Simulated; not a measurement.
# Si4La2, RPBE: a self-consistent calculation at fixed positions

Program: an electronic-structure code (development build), plane waves with its own PAW datasets. The cell is a known structure type with other elements put in, then strained and with its atoms displaced. It was generated, and needn't be a real material.

## Input

Lengths are in Å, energies in eV and positions fractional. Keys for the starting density, mixing and convergence are left out.

```yaml
crystal:
  lattice:
    - [-0.000432, 4.068354, 0.020099]
    - [4.081961, -0.000432, -0.011155]
    - [2.059167, 2.000802, -6.685785]
  atoms:
    - { symbol: Si, position: [0.403649, 0.415503, 0.168188] }
    - { symbol: Si, position: [0.159064, 0.673365, 0.659784] }
    - { symbol: Si, position: [0.316315, 0.834427, 0.335183] }
    - { symbol: Si, position: [0.575517, 0.577849, 0.837935] }
    - { symbol: La, position: [0.996118, 0.99914, 0.998788] }
    - { symbol: La, position: [0.755194, 0.25106, 0.497983] }
kpoints:
  mp_grid: { grid: [5, 5, 3], shift: [0.0, 0.0, 0.0] }
magnetization:
  spin_polarized: false
scf:
  occupations: { method: tetrahedron }
  lower_state_search: "off"
hamiltonian:
  pseudopotentials: { kind: paw }
  xc: rpbe
basis:
  ecutwfc: 420
```

## Result

- Free energy: -15077.7167 eV per cell, -2512.9528 eV per atom (its zero depends on the PAW datasets)
- Valence electrons: 38
- k-points at the start of the run: 38
- Spin: not polarised

Electrons near each atom are the smooth valence density's integral over a sphere (radii in Å: Si 1.40, La 1.40). The spheres may overlap, only waves up to 11 Å⁻¹ are summed, and the values aren't ionic charges.

| Atom | Electrons |
|---|---|
| Si 1 | 3.85 |
| Si 2 | 3.84 |
| Si 3 | 3.88 |
| Si 4 | 3.81 |
| La 5 | 8.42 |
| La 6 | 8.43 |

Long-wave Fourier components of the smooth valence density, as its integral over the cell times exp(-iG·r), in electrons:

| h k l | d, Å | Re | Im |
|---|---|---|---|
| 0 0 1 | 6.690 | -0.10 | -0.16 |
| 0 1 1 | 3.910 | 2.51 | 2.62 |
| 1 0 0 | 3.903 | 3.06 | 2.43 |
| 0 1 0 | 3.898 | 2.58 | -2.57 |
| 1 0 1 | 3.882 | 2.06 | -2.53 |
| 0 0 2 | 3.345 | 6.89 | 0.21 |
| 1 0 -1 | 3.021 | 3.84 | -3.81 |
| 0 1 2 | 3.019 | 4.08 | -3.84 |
| 0 1 -1 | 3.003 | 4.00 | 3.86 |
| 1 0 2 | 2.991 | 3.90 | 4.04 |
| 1 -1 0 | 2.882 | 0.00 | 0.05 |
| 1 1 1 | 2.881 | -0.01 | 0.23 |
| 1 -1 -1 | 2.657 | 7.76 | 0.03 |
| 1 1 0 | 2.649 | 7.72 | 0.08 |

This state isn't known to be the ground state.
